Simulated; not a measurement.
# Se4In2Au, r2SCAN: a self-consistent calculation at fixed positions

Program: an electronic-structure code (development build), plane waves with its own PAW datasets. The cell is a known structure type with other elements put in, then strained and with its atoms displaced. It was generated, and needn't be a real material.

## Input

Lengths are in Å, energies in eV and positions fractional. Keys for the starting density, mixing and convergence are left out.

```yaml
crystal:
  lattice:
    - [0.054039, 5.757996, 0.118405]
    - [5.896849, 0.054039, 0.054361]
    - [2.921093, 2.787634, -5.884179]
  atoms:
    - { symbol: Se, position: [0.301435, 0.403368, 0.791796] }
    - { symbol: Se, position: [0.661687, 0.056715, 0.250342] }
    - { symbol: Se, position: [0.904839, 0.86783, 0.748814] }
    - { symbol: Se, position: [0.212291, 0.636137, 0.232617] }
    - { symbol: In, position: [0.733154, 0.273259, 0.462349] }
    - { symbol: Au, position: [0.961179, 0.993107, 0.007715] }
    - { symbol: In, position: [0.443384, 0.474992, 0.037155] }
kpoints:
  mp_grid: { grid: [4, 4, 3], shift: [0.0, 0.0, 0.0] }
magnetization:
  spin_polarized: false
scf:
  occupations: { method: fermi_dirac }
  lower_state_search: "off"
hamiltonian:
  pseudopotentials: { kind: paw }
  xc: r2scan
basis:
  ecutwfc: 500
```

## Result

- Free energy: -46297.8150 eV per cell, -6613.9736 eV per atom (its zero depends on the PAW datasets)
- Energy extrapolated to zero smearing: -46297.7491 eV per cell
- Valence electrons: 109
- k-points at the start of the run: 26
- Spin: not polarised

Electrons near each atom are the smooth valence density's integral over a sphere (radii in Å: Se 1.40, In 1.40, Au 1.40). The spheres may overlap, only waves up to 11 Å⁻¹ are summed, and the values aren't ionic charges.

| Atom | Electrons |
|---|---|
| Se 1 | 15.04 |
| Se 2 | 15.58 |
| Se 3 | 15.00 |
| Se 4 | 15.41 |
| In 5 | 11.29 |
| Au 6 | 18.25 |
| In 7 | 11.93 |

Long-wave Fourier components of the smooth valence density, as its integral over the cell times exp(-iG·r), in electrons:

| h k l | d, Å | Re | Im |
|---|---|---|---|
| 0 0 1 | 5.966 | 21.7 | -6.24 |
| 0 1 0 | 5.323 | 5.97 | -3.25 |
| 1 0 0 | 5.266 | 7.64 | 3.45 |
| 0 1 1 | 5.249 | 3.56 | 4.51 |
| 1 0 1 | 5.103 | 11.0 | -1.60 |
| 1 1 1 | 4.155 | 12.2 | 1.88 |
| 1 -1 0 | 4.081 | 15.4 | 20.9 |
| 1 1 0 | 3.478 | 31.3 | 52.1 |
| 1 -1 -1 | 3.394 | 21.0 | -30.9 |
| 1 1 2 | 3.345 | 21.5 | -38.8 |
| 1 -1 1 | 3.343 | 37.6 | 47.6 |
| 1 0 -1 | 3.335 | 0.95 | -22.4 |
| 0 1 -1 | 3.325 | 2.22 | 9.37 |
| 0 1 2 | 3.270 | 9.89 | -16.1 |

This state isn't known to be the ground state.
